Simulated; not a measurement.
# Fe2In4S8, a composed functional: a self-consistent calculation at fixed positions

Program: an electronic-structure code (development build), plane waves with its own PAW datasets. The cell is strained, with displaced atoms. It was generated, and needn't be a real material.

## Input

Lengths are in Å, energies in eV and positions fractional. Keys for the starting density, mixing and convergence are left out.

```yaml
crystal:
  lattice:
    - [-0.155983, 5.265898, 5.41478]
    - [5.223697, -0.009759, 5.268556]
    - [5.221961, 5.117938, -0.008023]
  atoms:
    - { symbol: Fe, position: [0.032323, 0.974834, 0.996173] }
    - { symbol: Fe, position: [0.247903, 0.257282, 0.247302] }
    - { symbol: In, position: [0.625424, 0.63712, 0.619568] }
    - { symbol: In, position: [0.121114, 0.629384, 0.634748] }
    - { symbol: In, position: [0.622164, 0.607335, 0.122843] }
    - { symbol: In, position: [0.625715, 0.126331, 0.627208] }
    - { symbol: S, position: [0.38569, 0.38601, 0.377155] }
    - { symbol: S, position: [0.408763, 0.854837, 0.865094] }
    - { symbol: S, position: [0.38797, 0.395488, 0.844954] }
    - { symbol: S, position: [0.865822, 0.406037, 0.8701] }
    - { symbol: S, position: [0.864134, 0.387715, 0.390427] }
    - { symbol: S, position: [0.868577, 0.868746, 0.854404] }
    - { symbol: S, position: [0.370323, 0.833704, 0.418682] }
    - { symbol: S, position: [0.873768, 0.866764, 0.399252] }
kpoints:
  mp_grid: { grid: [3, 3, 3], shift: [0.0, 0.0, 0.5] }
magnetization:
  spin_polarized: false
scf:
  occupations: { method: fermi_dirac }
  lower_state_search: "off"
hamiltonian:
  pseudopotentials: { kind: paw }
  xc: { exchange: r2scan, correlation: pbesol }
basis:
  ecutwfc: 500
```

## Result

- Free energy: -38735.9319 eV per cell, -2766.8523 eV per atom (its zero depends on the PAW datasets)
- Energy extrapolated to zero smearing: -38735.8869 eV per cell
- Valence electrons: 132
- k-points at the start of the run: 14
- Spin: not polarised

Electrons near each atom are the smooth valence density's integral over a sphere (radii in Å: Fe 1.40, In 1.40, S 1.32). The spheres may overlap, only waves up to 11 Å⁻¹ are summed, and the values aren't ionic charges.

| Atom | Electrons |
|---|---|
| Fe 1 | 15.11 |
| Fe 2 | 15.16 |
| In 3 | 11.62 |
| In 4 | 11.59 |
| In 5 | 11.51 |
| In 6 | 11.47 |
| S 7 | 5.48 |
| S 8 | 5.57 |
| S 9 | 5.50 |
| S 10 | 5.48 |
| S 11 | 5.42 |
| S 12 | 5.49 |
| S 13 | 5.50 |
| S 14 | 5.47 |

Long-wave Fourier components of the smooth valence density, as its integral over the cell times exp(-iG·r), in electrons:

| h k l | d, Å | Re | Im |
|---|---|---|---|
| 1 0 0 | 6.270 | -2.83 | 0.29 |
| 0 1 0 | 6.045 | -5.31 | 6.43 |
| 0 0 1 | 6.038 | -3.66 | 5.22 |
| 1 1 1 | 6.029 | -1.61 | -3.60 |
| 1 1 0 | 5.343 | 1.88 | 0.04 |
| 0 1 1 | 5.297 | -4.14 | 2.74 |
| 1 0 1 | 5.194 | -0.72 | -2.95 |
| 1 0 -1 | 3.816 | 25.1 | -2.37 |
| 2 1 1 | 3.773 | 25.0 | -0.71 |
| 1 -1 0 | 3.765 | 24.7 | -3.73 |
| 1 2 1 | 3.709 | 25.1 | 2.70 |
| 0 1 -1 | 3.677 | 25.6 | -1.47 |
| 1 1 2 | 3.655 | 25.1 | -4.83 |
| 2 1 0 | 3.269 | 21.0 | 19.3 |

This state isn't known to be the ground state.
